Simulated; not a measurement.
# Au7P2Hg2, r2SCAN: a self-consistent calculation at fixed positions

Program: an electronic-structure code (development build), plane waves with its own PAW datasets. The cell is a known structure type with other elements put in, then strained and with its atoms displaced. It was generated, and needn't be a real material.

## Input

Lengths are in Å, energies in eV and positions fractional. Keys for the starting density, mixing and convergence are left out.

```yaml
crystal:
  lattice:
    - [0.078008, 5.813507, -0.005962]
    - [5.313319, -2.83388, 0.040762]
    - [1.856526, 0.034103, -7.786738]
  atoms:
    - { symbol: Au, position: [0.781037, 0.048098, 0.763828] }
    - { symbol: Au, position: [0.740094, 0.937148, 0.243603] }
    - { symbol: Au, position: [0.618704, 0.516693, 0.646558] }
    - { symbol: Au, position: [0.106746, 0.476094, 0.356407] }
    - { symbol: P, position: [0.932302, 0.817407, 0.706014] }
    - { symbol: P, position: [0.070982, 0.157354, 0.293442] }
    - { symbol: Hg, position: [0.209036, 0.42532, 0.791655] }
    - { symbol: Hg, position: [0.79399, 0.571632, 0.1999] }
    - { symbol: Au, position: [0.134539, 0.76166, 0.896411] }
    - { symbol: Au, position: [0.379143, 0.251249, 0.098867] }
    - { symbol: Au, position: [0.213373, 0.997505, 0.503227] }
kpoints:
  mp_grid: { grid: [4, 4, 3], shift: [0.0, 0.0, 0.5] }
magnetization:
  spin_polarized: false
scf:
  occupations: { method: fermi_dirac, width: 0.0209 }
  lower_state_search: "off"
hamiltonian:
  pseudopotentials: { kind: paw }
  xc: r2scan
basis:
  ecutwfc: 500
```

## Result

- Free energy: -121306.0581 eV per cell, -11027.8235 eV per atom (its zero depends on the PAW datasets)
- Energy extrapolated to zero smearing: -121306.0539 eV per cell
- Valence electrons: 183
- k-points at the start of the run: 26
- Spin: not polarised

Electrons near each atom are the smooth valence density's integral over a sphere (radii in Å: Au 1.40, P 1.39, Hg 1.40). The spheres may overlap, only waves up to 11 Å⁻¹ are summed, and the values aren't ionic charges.

| Atom | Electrons |
|---|---|
| Au 1 | 18.10 |
| Au 2 | 18.39 |
| Au 3 | 18.21 |
| Au 4 | 18.24 |
| P 5 | 7.34 |
| P 6 | 7.64 |
| Hg 7 | 18.91 |
| Hg 8 | 18.94 |
| Au 9 | 18.21 |
| Au 10 | 18.04 |
| Au 11 | 18.34 |

Long-wave Fourier components of the smooth valence density, as its integral over the cell times exp(-iG·r), in electrons:

| h k l | d, Å | Re | Im |
|---|---|---|---|
| 0 0 1 | 7.800 | -0.36 | 1.22 |
| 0 1 0 | 5.214 | -11.6 | 0.81 |
| 1 0 0 | 5.133 | 20.8 | -6.00 |
| 1 -1 0 | 5.022 | 20.7 | -5.91 |
| 0 1 1 | 4.870 | -5.92 | 0.68 |
| 1 0 1 | 4.529 | 8.89 | -2.52 |
| 1 -1 -1 | 4.443 | 7.26 | -2.04 |
| 1 0 -1 | 4.082 | -16.1 | 1.34 |
| 1 -1 1 | 4.032 | -13.8 | -3.74 |
| 0 1 -1 | 3.944 | -0.93 | -0.81 |
| 0 0 2 | 3.900 | -42.2 | -0.27 |
| 0 1 2 | 3.526 | 2.56 | 1.78 |
| 1 0 2 | 3.289 | 21.6 | -6.61 |
| 1 -1 -2 | 3.252 | 25.8 | -6.86 |

This state isn't known to be the ground state.
